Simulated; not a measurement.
# V2N2, PBE: a self-consistent calculation at fixed positions

Program: an electronic-structure code (development build), plane waves with its own PAW datasets. The cell is a known structure type with other elements put in, at an estimated volume. It was generated, and needn't be a real material.

## Input

Lengths are in Å, energies in eV and positions fractional. Keys for the starting density, mixing and convergence are left out.

```yaml
crystal:
  lattice:
    - [4.20921565, 2.10460783, 2.10460783]
    - [2.10460783, 4.20921565, 2.10460783]
    - [2.10460783, 2.10460783, 4.20921565]
  atoms:
    - { symbol: V, position: [0.0, 0.0, 0.0], spin: 2.0 }
    - { symbol: V, position: [0.5, 0.5, 0.5], spin: 2.0 }
    - { symbol: "N", position: [0.25, 0.25, 0.25] }
    - { symbol: "N", position: [0.75, 0.75, 0.75] }
kpoints:
  mp_grid: { grid: [7, 7, 7], shift: [0.5, 0.5, 0.5] }
magnetization:
  spin_polarized: true
scf:
  occupations: { method: fermi_dirac, width: 0.0345 }
hamiltonian:
  pseudopotentials: { kind: paw }
  xc: pbe
basis:
  ecutwfc: 420
```

## Result

- Free energy: -6596.5733 eV per cell, -1649.1433 eV per atom (its zero depends on the PAW datasets)
- Energy extrapolated to zero smearing: -6596.5669 eV per cell
- Valence electrons: 36
- k-points at the start of the run: 172 (the crystal's symmetry wasn't imposed)
- Spin: collinear
- Total spin moment of the cell: about 0.0 μB

Electrons near each atom are the smooth valence density's integral over a sphere (radii in Å: V 1.40, N 1.02). The spheres may overlap, only waves up to 11 Å⁻¹ are summed, and the values aren't ionic charges. The spin moments are the program's own, from other spheres that don't overlap.

| Atom | Electrons | Spin moment, μB |
|---|---|---|
| V 1 | 12.78 | -0.56 |
| V 2 | 12.78 | 0.56 |
| N 3 | 5.00 | 0.00 |
| N 4 | 5.00 | 0.00 |

Long-wave Fourier components of the smooth valence density, as its integral over the cell times exp(-iG·r), in electrons:

| h k l | d, Å | Re | Im |
|---|---|---|---|
| 2 2 2 | 2.430 | 8.46 | 0.00 |
| 0 1 1 | 2.430 | 8.44 | 0.00 |
| 1 0 1 | 2.430 | 8.44 | 0.00 |
| 1 1 0 | 2.430 | 8.44 | 0.00 |
| 2 1 1 | 2.105 | 16.6 | 0.00 |
| 1 1 2 | 2.105 | 16.6 | 0.00 |
| 1 2 1 | 2.105 | 16.6 | 0.00 |
| 2 3 3 | 1.488 | 9.37 | 0.00 |
| 3 2 3 | 1.488 | 9.37 | 0.00 |
| 3 3 2 | 1.488 | 9.37 | 0.00 |
| 0 1 -1 | 1.488 | 9.35 | 0.00 |
| 1 0 -1 | 1.488 | 9.35 | 0.00 |
| 1 -1 0 | 1.488 | 9.35 | 0.00 |
| 3 3 4 | 1.269 | 4.10 | 0.00 |

This state isn't known to be the ground state.
